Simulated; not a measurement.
# Sc6NbTe2, r2SCAN: a self-consistent calculation at fixed positions

Program: an electronic-structure code (development build), plane waves with its own PAW datasets. The cell is a known structure type with other elements put in, then strained and with its atoms displaced. It was generated, and needn't be a real material.

## Input

Lengths are in Å, energies in eV and positions fractional. Keys for the starting density, mixing and convergence are left out.

```yaml
crystal:
  lattice:
    - [3.778362, 6.70438, -0.013136]
    - [-3.895903, 6.772242, -0.079098]
    - [0.032801, -0.02648, 3.805008]
  atoms:
    - { symbol: Sc, position: [0.270457, 0.740419, 0.993112] }
    - { symbol: Sc, position: [0.766836, 0.984771, 0.938403] }
    - { symbol: Sc, position: [0.998149, 0.238541, 0.991575] }
    - { symbol: Sc, position: [0.630155, 0.346536, 0.489122] }
    - { symbol: Sc, position: [0.387073, 0.9947, 0.439927] }
    - { symbol: Sc, position: [0.013828, 0.621029, 0.486476] }
    - { symbol: Nb, position: [0.020545, 0.002051, 0.485205] }
    - { symbol: Te, position: [0.305212, 0.385011, 0.955137] }
    - { symbol: Te, position: [0.641552, 0.690304, 0.927603] }
kpoints:
  mp_grid: { grid: [3, 3, 5], shift: [0.0, 0.5, 0.0] }
magnetization:
  spin_polarized: false
scf:
  occupations: { method: gaussian, width: 0.0366 }
  lower_state_search: "off"
hamiltonian:
  pseudopotentials: { kind: paw }
  xc: r2scan
basis:
  ecutwfc: 500
```

## Result

- Free energy: -31400.4482 eV per cell, -3488.9387 eV per atom (its zero depends on the PAW datasets)
- Energy extrapolated to zero smearing: -31400.4440 eV per cell
- Valence electrons: 111
- k-points at the start of the run: 23
- Spin: not polarised

Electrons near each atom are the smooth valence density's integral over a sphere (radii in Å: Sc 1.40, Nb 1.40, Te 1.40). The spheres may overlap, only waves up to 11 Å⁻¹ are summed, and the values aren't ionic charges.

| Atom | Electrons |
|---|---|
| Sc 1 | 9.85 |
| Sc 2 | 9.67 |
| Sc 3 | 9.74 |
| Sc 4 | 9.54 |
| Sc 5 | 9.56 |
| Sc 6 | 9.58 |
| Nb 7 | 11.73 |
| Te 8 | 14.38 |
| Te 9 | 14.34 |

Long-wave Fourier components of the smooth valence density, as its integral over the cell times exp(-iG·r), in electrons:

| h k l | d, Å | Re | Im |
|---|---|---|---|
| 1 1 0 | 6.737 | 5.84 | 0.72 |
| 0 1 0 | 6.718 | 2.57 | 3.67 |
| 1 0 0 | 6.618 | 2.80 | -3.74 |
| 1 2 0 | 3.906 | 12.8 | -13.9 |
| 2 1 0 | 3.847 | 12.9 | 4.10 |
| 1 -1 0 | 3.836 | 10.3 | 7.57 |
| 0 0 1 | 3.804 | 12.2 | 6.92 |
| 2 2 0 | 3.369 | -6.29 | -0.26 |
| 0 2 0 | 3.359 | -0.93 | 2.53 |
| 0 1 -1 | 3.342 | -7.09 | 7.34 |
| 1 1 -1 | 3.332 | -3.39 | 1.28 |
| 1 0 1 | 3.310 | -11.7 | -4.03 |
| 2 0 0 | 3.309 | -1.98 | -3.34 |
| 1 1 1 | 3.294 | -7.76 | -2.31 |

This state isn't known to be the ground state.
